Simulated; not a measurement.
# Cr2P2, PBE: a self-consistent calculation at fixed positions

Program: an electronic-structure code (development build), plane waves with its own PAW datasets. The cell is a known structure type with other elements put in, at an estimated volume. It was generated, and needn't be a real material.

## Input

Lengths are in Å, energies in eV and positions fractional. Keys for the starting density, mixing and convergence are left out.

```yaml
crystal:
  lattice:
    - [4.9739597, 2.48697985, 2.48697985]
    - [2.48697985, 4.9739597, 2.48697985]
    - [2.48697985, 2.48697985, 4.9739597]
  atoms:
    - { symbol: Cr, position: [0.0, 0.0, 0.0], spin: 3.0 }
    - { symbol: Cr, position: [0.5, 0.5, 0.5], spin: 3.0 }
    - { symbol: P, position: [0.25, 0.25, 0.25] }
    - { symbol: P, position: [0.75, 0.75, 0.75] }
kpoints:
  mp_grid: { grid: [6, 6, 6], shift: [0.5, 0.5, 0.5] }
magnetization:
  spin_polarized: true
scf:
  occupations: { method: fermi_dirac, width: 0.0206 }
hamiltonian:
  pseudopotentials: { kind: paw }
  xc: pbe
basis:
  ecutwfc: 420
```

## Result

- Free energy: -8267.5576 eV per cell, -2066.8894 eV per atom (its zero depends on the PAW datasets)
- Energy extrapolated to zero smearing: -8267.5562 eV per cell
- Valence electrons: 38
- k-points at the start of the run: 28
- Spin: collinear
- Total spin moment of the cell: about 5.8 μB

Electrons near each atom are the smooth valence density's integral over a sphere (radii in Å: Cr 1.40, P 1.39). The spheres may overlap, only waves up to 11 Å⁻¹ are summed, and the values aren't ionic charges. The spin moments are the program's own, from other spheres that don't overlap.

| Atom | Electrons | Spin moment, μB |
|---|---|---|
| Cr 1 | 13.35 | 2.73 |
| Cr 2 | 13.35 | 2.73 |
| P 3 | 4.71 | -0.14 |
| P 4 | 4.71 | -0.14 |

Long-wave Fourier components of the smooth valence density, as the integral over the cell of the density times exp(-iG·r), in electrons:

| h k l | d, Å | Re | Im |
|---|---|---|---|
| 1 1 0 | 2.872 | 15.0 | 0.00 |
| 0 1 1 | 2.872 | 15.0 | 0.00 |
| 1 0 1 | 2.872 | 15.0 | 0.00 |
| 2 2 2 | 2.872 | 15.0 | 0.00 |
| 1 1 2 | 2.487 | 18.4 | 0.00 |
| 1 2 1 | 2.487 | 18.4 | 0.00 |
| 2 1 1 | 2.487 | 18.4 | 0.00 |
| 1 0 -1 | 1.759 | 11.4 | 0.00 |
| 0 1 -1 | 1.759 | 11.4 | 0.00 |
| 3 3 2 | 1.759 | 11.5 | 0.00 |
| 1 -1 0 | 1.759 | 11.4 | 0.00 |
| 2 3 3 | 1.759 | 11.5 | 0.00 |
| 3 2 3 | 1.759 | 11.5 | 0.00 |
| 0 0 2 | 1.500 | 9.44 | 0.00 |

This state isn't known to be the ground state.
